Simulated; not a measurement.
# ZrRu, PBE with spin-orbit coupling: a self-consistent calculation at fixed positions

Program: an electronic-structure code (development build), plane waves with its own PAW datasets. The cell is a known structure type with other elements put in, then strained and with its atoms displaced. It was generated, and needn't be a real material.

## Input

Lengths are in Å, energies in eV and positions fractional. Keys for the starting density, mixing and convergence are left out.

```yaml
crystal:
  lattice:
    - [3.198422, -0.00049, -0.003156]
    - [-0.00049, 3.197184, -0.000101]
    - [-0.003156, -0.000101, 3.196394]
  atoms:
    - { symbol: Zr, position: [0.971396, 0.067866, 0.943641] }
    - { symbol: Ru, position: [0.504003, 0.545732, 0.517467] }
kpoints:
  mp_grid: { grid: [6, 6, 6], shift: [0.0, 0.5, 0.0] }
magnetization:
  noncollinear: true
  spin_orbit: true
scf:
  occupations: { method: cold, width: 0.0107 }
hamiltonian:
  pseudopotentials: { kind: paw_fr }
  xc: pbe
basis:
  ecutwfc: 420
```

## Result

- Free energy: -10065.8659 eV per cell, -5032.9329 eV per atom (its zero depends on the PAW datasets)
- Energy extrapolated to zero smearing: -10065.8659 eV per cell
- Valence electrons: 28
- k-points at the start of the run: 108
- Spin: spinor wavefunctions, with every site's spin moment under 0.01 μB

Electrons near each atom are the smooth valence density's integral over a sphere (radii in Å: Zr 1.40, Ru 1.40). The spheres may overlap, only waves up to 11 Å⁻¹ are summed, and the values aren't ionic charges.

| Atom | Electrons |
|---|---|
| Zr 1 | 10.41 |
| Ru 2 | 15.41 |

Long-wave Fourier components of the smooth valence density, as its integral over the cell times exp(-iG·r), in electrons:

| h k l | d, Å | Re | Im |
|---|---|---|---|
| 1 0 0 | 3.198 | -3.97 | 1.42 |
| 0 1 0 | 3.197 | -4.02 | 0.25 |
| 0 0 1 | 3.196 | -4.20 | 3.38 |
| 1 0 -1 | 2.263 | 10.9 | -0.09 |
| 1 -1 0 | 2.261 | 9.96 | 4.04 |
| 1 1 0 | 2.261 | 10.4 | -3.10 |
| 0 1 -1 | 2.260 | 9.64 | -3.99 |
| 0 1 1 | 2.260 | 10.4 | -2.98 |
| 1 0 1 | 2.259 | 10.3 | 1.05 |
| 1 -1 -1 | 1.847 | -2.03 | -1.13 |
| 1 1 -1 | 1.847 | -2.64 | -0.50 |
| 1 -1 1 | 1.845 | -3.33 | 1.41 |
| 1 1 1 | 1.845 | -1.86 | 2.29 |
| 2 0 0 | 1.599 | 5.27 | 0.44 |

This state isn't known to be the ground state.
